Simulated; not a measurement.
# V6Pd2, PBE: a self-consistent calculation at fixed positions

Program: an electronic-structure code (development build), plane waves with its own PAW datasets. The cell matches entry 1538798 of the Crystallography Open Database, at 0.990 times its volume per atom.

## Input

Lengths are in Å, energies in eV and positions fractional. Keys for the starting density, mixing and convergence are left out.

```yaml
crystal:
  lattice:
    - [4.800072, 0.0, 0.0]
    - [0.0, 4.800072, 0.0]
    - [0.0, 0.0, 4.800072]
  atoms:
    - { symbol: V, position: [0.25, 0.0, 0.5] }
    - { symbol: V, position: [0.5, 0.75, 0.0] }
    - { symbol: V, position: [0.75, 0.0, 0.5] }
    - { symbol: V, position: [0.5, 0.25, 0.0] }
    - { symbol: V, position: [0.0, 0.5, 0.75] }
    - { symbol: V, position: [0.0, 0.5, 0.25] }
    - { symbol: Pd, position: [0.0, 0.0, 0.0] }
    - { symbol: Pd, position: [0.5, 0.5, 0.5] }
kpoints:
  mp_grid: { grid: [4, 4, 4], shift: [0.0, 0.0, 0.0] }
magnetization:
  spin_polarized: false
scf:
  occupations: { method: fermi_dirac }
  lower_state_search: "off"
hamiltonian:
  pseudopotentials: { kind: paw }
  xc: pbe
basis:
  ecutwfc: 420
```

## Result

- Free energy: -31421.4914 eV per cell, -3927.6864 eV per atom (its zero depends on the PAW datasets)
- Energy extrapolated to zero smearing: -31421.3120 eV per cell
- Valence electrons: 114
- k-points at the start of the run: 10
- Spin: not polarised

Electrons near each atom are the smooth valence density's integral over a sphere (radii in Å: V 1.40, Pd 1.40). The spheres may overlap, only waves up to 11 Å⁻¹ are summed, and the values aren't ionic charges.

| Atom | Electrons |
|---|---|
| V 1 | 12.42 |
| V 2 | 12.42 |
| V 3 | 12.42 |
| V 4 | 12.42 |
| V 5 | 12.42 |
| V 6 | 12.42 |
| Pd 7 | 17.66 |
| Pd 8 | 17.66 |

Long-wave Fourier components of the smooth valence density, as its integral over the cell times exp(-iG·r), in electrons:

| h k l | d, Å | Re | Im |
|---|---|---|---|
| 0 1 1 | 3.394 | 7.19 | 0.00 |
| 0 1 -1 | 3.394 | 7.19 | 0.00 |
| 1 0 1 | 3.394 | 7.19 | 0.00 |
| 1 0 -1 | 3.394 | 7.19 | 0.00 |
| 1 1 0 | 3.394 | 7.19 | 0.00 |
| 1 -1 0 | 3.394 | 7.19 | 0.00 |
| 0 0 2 | 2.400 | 32.7 | 0.00 |
| 0 2 0 | 2.400 | 32.7 | 0.00 |
| 2 0 0 | 2.400 | 32.7 | 0.00 |
| 0 1 2 | 2.147 | 24.5 | 0.00 |
| 0 1 -2 | 2.147 | 24.5 | 0.00 |
| 0 2 1 | 2.147 | -24.5 | 0.00 |
| 0 2 -1 | 2.147 | -24.5 | 0.00 |
| 1 0 2 | 2.147 | -24.5 | 0.00 |

This state isn't known to be the ground state.
